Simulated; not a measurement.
# Sn2Te2C3, a composed functional: a self-consistent calculation at fixed positions

Program: an electronic-structure code (development build), plane waves with its own PAW datasets. The cell is a known structure type with other elements put in, at an estimated volume. It was generated, and needn't be a real material.

## Input

Lengths are in Å, energies in eV and positions fractional. Keys for the starting density, mixing and convergence are left out.

```yaml
crystal:
  lattice:
    - [0.0, 0.0, 4.566322]
    - [4.123913, 0.0, 0.0]
    - [2.061957, 9.141418, -2.283161]
  atoms:
    - { symbol: Sn, position: [0.3584, 0.6416, 0.7168] }
    - { symbol: Sn, position: [0.6416, 0.3584, 0.2832] }
    - { symbol: Te, position: [0.4351, 0.0649, 0.8702] }
    - { symbol: Te, position: [0.5649, 0.9351, 0.1298] }
    - { symbol: C, position: [0.0, 0.5, 0.0] }
    - { symbol: C, position: [0.1832, 0.8168, 0.3664] }
    - { symbol: C, position: [0.8168, 0.1832, 0.6336] }
kpoints:
  mp_grid: { grid: [3, 3, 1], shift: [0, 0, 0] }
magnetization:
  spin_polarized: false
scf:
  occupations: { method: fermi_dirac }
hamiltonian:
  pseudopotentials: { kind: paw }
  xc: { preset: r2scan0, exx: 0.158 }
total_charge: 1
basis:
  ecutwfc: 500
```

## Result

The hybrid ran on the mesh above. Its free energy and density were then corrected to a 4×5×2 mesh, by adding the change that an r2SCAN run showed between the two meshes.

- Free energy: -26801.5364 eV per cell, -3828.7909 eV per atom (its zero depends on the PAW datasets)
- Valence electrons: 71
- k-points at the start of the run: 5
- Spin: not polarised

Electrons near each atom are the smooth valence density's integral over a sphere (radii in Å: Sn 1.40, Te 1.40, C 1.06). The spheres may overlap, only waves up to 11 Å⁻¹ are summed, and the values aren't ionic charges.

| Atom | Electrons |
|---|---|
| Sn 1 | 12.21 |
| Sn 2 | 12.21 |
| Te 3 | 14.41 |
| Te 4 | 14.41 |
| C 5 | 2.92 |
| C 6 | 2.87 |
| C 7 | 2.87 |

Long-wave Fourier components of the smooth valence density, as its integral over the cell times exp(-iG·r), in electrons:

| h k l | d, Å | Re | Im |
|---|---|---|---|
| 0 0 1 | 9.141 | 13.7 | 0.00 |
| 0 0 2 | 4.571 | -18.4 | 0.00 |
| 1 0 0 | 4.430 | -29.8 | 0.00 |
| 1 0 -1 | 4.430 | -29.8 | 0.00 |
| 0 1 1 | 4.023 | 8.02 | 0.00 |
| 0 1 0 | 4.023 | 8.01 | 0.00 |
| 1 0 1 | 3.654 | 7.01 | 0.00 |
| 1 0 -2 | 3.654 | 6.99 | 0.00 |
| 0 1 2 | 3.415 | 15.8 | 0.00 |
| 0 1 -1 | 3.415 | 15.8 | 0.00 |
| 1 1 0 | 3.061 | -0.51 | 0.00 |
| 1 -1 -1 | 3.061 | -0.53 | 0.00 |
| 0 0 3 | 3.047 | 0.58 | 0.00 |
| 1 1 1 | 2.902 | -20.3 | 0.00 |

This state isn't known to be the ground state.
